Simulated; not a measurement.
# Ru3YbB2, PBE: a self-consistent calculation at fixed positions

Program: an electronic-structure code (development build), plane waves with its own PAW datasets. The cell is a crystal's, with a point defect. It was generated, and needn't be a real material.

## Input

Lengths are in Å, energies in eV and positions fractional. Keys for the starting density, mixing and convergence are left out.

```yaml
crystal:
  lattice:
    - [2.714615, 4.819912, -0.05182]
    - [-2.809301, 4.87458, 0.065132]
    - [-0.064504, 0.004239, 3.016926]
  atoms:
    - { symbol: Ru, position: [0.542186, 0.512093, 0.529322] }
    - { symbol: Ru, position: [0.506781, 0.030218, 0.479976] }
    - { symbol: Ru, position: [0.083822, 0.454539, 0.496789] }
    - { symbol: Yb, position: [0.994957, 0.98023, 0.979357] }
    - { symbol: B, position: [0.340649, 0.325186, 0.950453] }
    - { symbol: B, position: [0.696271, 0.672723, 0.097538] }
kpoints:
  mp_grid: { grid: [4, 4, 6], shift: [0.0, 0.5, 0.5] }
magnetization:
  spin_polarized: false
scf:
  occupations: { method: cold, width: 0.0204 }
  lower_state_search: "off"
hamiltonian:
  pseudopotentials: { kind: paw }
  xc: pbe
basis:
  ecutwfc: 420
```

## Result

- Free energy: -31742.7589 eV per cell, -5290.4598 eV per atom (its zero depends on the PAW datasets)
- Energy extrapolated to zero smearing: -31742.7587 eV per cell
- Valence electrons: 78
- k-points at the start of the run: 48
- Spin: not polarised

Electrons near each atom are the smooth valence density's integral over a sphere (radii in Å: Ru 1.40, Yb 1.40, B 1.15). The spheres may overlap, only waves up to 11 Å⁻¹ are summed, and the values aren't ionic charges.

| Atom | Electrons |
|---|---|
| Ru 1 | 15.39 |
| Ru 2 | 15.68 |
| Ru 3 | 15.87 |
| Yb 4 | 22.14 |
| B 5 | 3.76 |
| B 6 | 3.07 |

Long-wave Fourier components of the smooth valence density, as its integral over the cell times exp(-iG·r), in electrons:

| h k l | d, Å | Re | Im |
|---|---|---|---|
| 1 1 0 | 4.846 | 4.37 | 5.22 |
| 0 1 0 | 4.837 | 5.35 | -2.66 |
| 1 0 0 | 4.756 | 3.98 | -1.71 |
| 0 0 1 | 3.015 | -10.0 | 2.12 |
| 1 2 0 | 2.812 | 10.0 | 12.0 |
| 2 1 0 | 2.765 | 12.4 | 11.4 |
| 1 -1 0 | 2.760 | 11.6 | 1.84 |
| 0 1 1 | 2.604 | 22.2 | 4.63 |
| 1 0 -1 | 2.588 | 22.4 | 0.68 |
| 1 1 1 | 2.562 | 21.4 | 6.10 |
| 1 1 -1 | 2.558 | 21.9 | -3.30 |
| 0 1 -1 | 2.516 | 21.0 | 5.11 |
| 1 0 1 | 2.506 | 22.6 | 3.40 |
| 2 2 0 | 2.423 | 32.4 | -7.51 |

This state isn't known to be the ground state.
